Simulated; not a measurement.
# Pt4Yb2Ge4, PBE: a self-consistent calculation at fixed positions

Program: an electronic-structure code (development build), plane waves with its own PAW datasets. The cell is a known structure type with other elements put in, at an estimated volume. It was generated, and needn't be a real material.

## Input

Lengths are in Å, energies in eV and positions fractional. Keys for the starting density, mixing and convergence are left out.

```yaml
crystal:
  lattice:
    - [0.0, 4.11714182, 0.0]
    - [8.23428363, 0.0, 0.0]
    - [2.0585714, 2.0585714, -4.8638206]
  atoms:
    - { symbol: Pt, position: [0.75, 0.125, 0.5] }
    - { symbol: Pt, position: [0.75, 0.625, 0.5] }
    - { symbol: Pt, position: [0.25, 0.375, 0.5] }
    - { symbol: Pt, position: [0.25, 0.875, 0.5] }
    - { symbol: Yb, position: [0.0, 0.0, 0.0] }
    - { symbol: Yb, position: [0.0, 0.5, 0.0] }
    - { symbol: Ge, position: [0.375, 0.1875, 0.25] }
    - { symbol: Ge, position: [0.375, 0.6875, 0.25] }
    - { symbol: Ge, position: [0.625, 0.3125, 0.75] }
    - { symbol: Ge, position: [0.625, 0.8125, 0.75] }
kpoints:
  mp_grid: { grid: [5, 3, 4], shift: [0.0, 0.5, 0.0] }
magnetization:
  spin_polarized: false
scf:
  occupations: { method: fermi_dirac, width: 0.1331 }
hamiltonian:
  pseudopotentials: { kind: paw }
  xc: pbe
basis:
  ecutwfc: 420
```

## Result

- Free energy: -94867.5808 eV per cell, -9486.7581 eV per atom (its zero depends on the PAW datasets)
- Energy extrapolated to zero smearing: -94867.3096 eV per cell
- Valence electrons: 176
- k-points at the start of the run: 31
- Spin: not polarised

Electrons near each atom are the smooth valence density's integral over a sphere (radii in Å: Pt 1.40, Yb 1.40, Ge 1.40). The spheres may overlap, only waves up to 11 Å⁻¹ are summed, and the values aren't ionic charges.

| Atom | Electrons |
|---|---|
| Pt 1 | 17.42 |
| Pt 2 | 17.42 |
| Pt 3 | 17.42 |
| Pt 4 | 17.42 |
| Yb 5 | 22.16 |
| Yb 6 | 22.16 |
| Ge 7 | 13.74 |
| Ge 8 | 13.74 |
| Ge 9 | 13.74 |
| Ge 10 | 13.74 |

Long-wave Fourier components of the smooth valence density, as the integral over the cell of the density times exp(-iG·r), in electrons:

| h k l | d, Å | Re | Im |
|---|---|---|---|
| 0 0 1 | 4.864 | -18.2 | 0.00 |
| 0 2 1 | 3.792 | 6.29 | 0.00 |
| 1 0 0 | 3.792 | 6.28 | 0.00 |
| 1 0 1 | 3.792 | 6.28 | 0.00 |
| 0 2 0 | 3.792 | 6.29 | 0.00 |
| 1 2 1 | 2.911 | 27.9 | 0.00 |
| 1 -2 0 | 2.911 | 27.9 | 0.00 |
| 0 2 2 | 2.547 | 54.1 | 0.00 |
| 1 0 -1 | 2.547 | 54.1 | 0.00 |
| 1 0 2 | 2.547 | 54.1 | 0.00 |
| 0 2 -1 | 2.547 | 54.1 | 0.00 |
| 1 2 2 | 2.498 | 64.7 | 0.00 |
| 1 -2 -1 | 2.498 | 64.7 | 0.00 |
| 1 -2 1 | 2.498 | 64.7 | 0.00 |

This state isn't known to be the ground state.
